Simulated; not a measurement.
# K2O4Cr2, r2SCAN: a self-consistent calculation at fixed positions

Program: an electronic-structure code (development build), plane waves with its own PAW datasets. The cell matches entry 1534559 of the Crystallography Open Database, at 1.025 times its volume per atom.

## Input

Lengths are in Å, energies in eV and positions fractional. Keys for the starting density, mixing and convergence are left out.

```yaml
crystal:
  lattice:
    - [1.53473051, -0.88608071, 12.02696262]
    - [-1.53473051, 0.88608071, 6.01348131]
    - [1.53473051, 2.65824213, 0.0]
  atoms:
    - { symbol: K, position: [0.0, 0.0, 0.0] }
    - { symbol: K, position: [0.5, 0.0, 0.5] }
    - { symbol: O, position: [0.2241, 0.2241, 0.0] }
    - { symbol: O, position: [0.7241, 0.2241, 0.5] }
    - { symbol: O, position: [0.2759, 0.7759, 0.5] }
    - { symbol: O, position: [0.7759, 0.7759, 0.0] }
    - { symbol: Cr, position: [0.0, 0.5, 0.5] }
    - { symbol: Cr, position: [0.5, 0.5, 0.0] }
kpoints:
  mp_grid: { grid: [4, 7, 6], shift: [0.5, 0.5, 0.0] }
magnetization:
  spin_polarized: true
scf:
  occupations: { method: fermi_dirac }
hamiltonian:
  pseudopotentials: { kind: paw }
  xc: r2scan
basis:
  ecutwfc: 500
```

## Result

- Free energy: -12131.4648 eV per cell, -1516.4331 eV per atom (its zero depends on the PAW datasets)
- Energy extrapolated to zero smearing: -12131.4648 eV per cell
- Valence electrons: 70
- k-points at the start of the run: 84 (the crystal's symmetry wasn't imposed)
- Spin: collinear
- Total spin moment of the cell: about 0.0 μB

Electrons near each atom are the smooth valence density's integral over a sphere (radii in Å: K 1.40, O 0.95, Cr 1.40). The spheres may overlap, only waves up to 11 Å⁻¹ are summed, and the values aren't ionic charges. The spin moments are the program's own, from other spheres that don't overlap.

| Atom | Electrons | Spin moment, μB |
|---|---|---|
| K 1 | 7.96 | 0.00 |
| K 2 | 7.96 | 0.00 |
| O 3 | 5.73 | -0.01 |
| O 4 | 5.73 | 0.01 |
| O 5 | 5.73 | 0.01 |
| O 6 | 5.73 | -0.01 |
| Cr 7 | 13.68 | -2.47 |
| Cr 8 | 13.68 | 2.47 |

Long-wave Fourier components of the smooth valence density, as its integral over the cell times exp(-iG·r), in electrons:

| h k l | d, Å | Re | Im |
|---|---|---|---|
| 2 1 0 | 6.013 | -20.4 | 0.00 |
| 4 2 0 | 3.007 | 18.2 | 0.00 |
| 1 0 -1 | 2.630 | -5.43 | 0.00 |
| 1 0 1 | 2.630 | -5.43 | 0.00 |
| 0 1 0 | 2.630 | -5.44 | 0.00 |
| 1 1 1 | 2.550 | 9.84 | 0.00 |
| 2 0 0 | 2.550 | 9.85 | 0.00 |
| 1 1 -1 | 2.550 | 9.84 | 0.00 |
| 3 1 -1 | 2.290 | 34.1 | 0.00 |
| 3 1 1 | 2.290 | 34.1 | 0.00 |
| 2 2 0 | 2.290 | 34.1 | 0.00 |
| 3 2 1 | 2.140 | 1.97 | 0.00 |
| 4 1 0 | 2.140 | 1.96 | 0.00 |
| 3 2 -1 | 2.140 | 1.97 | 0.00 |

This state isn't known to be the ground state.
